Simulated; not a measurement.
# Ru3B2Ce, r2SCAN with spin-orbit coupling: a self-consistent calculation at fixed positions

Program: an electronic-structure code (development build), plane waves with its own PAW datasets. The cell matches entry 1510974 of the Crystallography Open Database, at 1.000 times its volume per atom.

## Input

Lengths are in Å, energies in eV and positions fractional. Keys for the starting density, mixing and convergence are left out.

```yaml
crystal:
  lattice:
    - [5.527, 0.0, 0.0]
    - [-2.7635, 4.78652, 0.0]
    - [0.0, 0.0, 2.991]
  atoms:
    - { symbol: Ru, position: [0.5, 0.0, 0.5] }
    - { symbol: Ru, position: [0.5, 0.5, 0.5] }
    - { symbol: Ru, position: [0.0, 0.5, 0.5] }
    - { symbol: B, position: [0.3333, 0.6667, 0.0] }
    - { symbol: B, position: [0.6666, 0.3333, 0.0] }
    - { symbol: Ce, position: [0.0, 0.0, 0.0] }
kpoints:
  mp_grid: { grid: [4, 4, 6], shift: [0.0, 0.0, 0.0] }
magnetization:
  noncollinear: true
  spin_orbit: true
scf:
  occupations: { method: fermi_dirac, width: 0.0127 }
hamiltonian:
  pseudopotentials: { kind: paw_fr }
  xc: r2scan
basis:
  ecutwfc: 500
```

## Result

- Free energy: -24544.1200 eV per cell, -4090.6867 eV per atom (its zero depends on the PAW datasets)
- Energy extrapolated to zero smearing: -24544.1190 eV per cell
- Valence electrons: 66
- k-points at the start of the run: 28
- Spin: spinor wavefunctions, with every site's spin moment under 0.01 μB

Electrons near each atom are the smooth valence density's integral over a sphere (radii in Å: Ru 1.40, B 1.15, Ce 1.40). The spheres may overlap, only waves up to 11 Å⁻¹ are summed, and the values aren't ionic charges.

| Atom | Electrons |
|---|---|
| Ru 1 | 15.57 |
| Ru 2 | 15.57 |
| Ru 3 | 15.57 |
| B 4 | 3.19 |
| B 5 | 3.19 |
| Ce 6 | 9.46 |

Long-wave Fourier components of the smooth valence density, as its integral over the cell times exp(-iG·r), in electrons:

| h k l | d, Å | Re | Im |
|---|---|---|---|
| 1 0 0 | 4.787 | -7.23 | 0.00 |
| 1 -1 0 | 4.787 | -7.23 | 0.00 |
| 0 1 0 | 4.787 | -7.23 | 0.00 |
| 0 0 1 | 2.991 | -21.6 | 0.00 |
| 2 -1 0 | 2.764 | -2.86 | 0.00 |
| 1 1 0 | 2.764 | -2.86 | 0.00 |
| 1 -2 0 | 2.764 | -2.86 | 0.00 |
| 1 0 1 | 2.537 | 10.3 | 0.00 |
| 1 0 -1 | 2.537 | 10.3 | 0.00 |
| 1 -1 1 | 2.537 | 10.3 | 0.00 |
| 1 -1 -1 | 2.537 | 10.3 | 0.00 |
| 0 1 1 | 2.537 | 10.3 | 0.00 |
| 0 1 -1 | 2.537 | 10.3 | 0.00 |
| 2 0 0 | 2.393 | 24.3 | 0.00 |

This state isn't known to be the ground state. An open f shell has many self-consistent states, and a run often ends in a higher one.
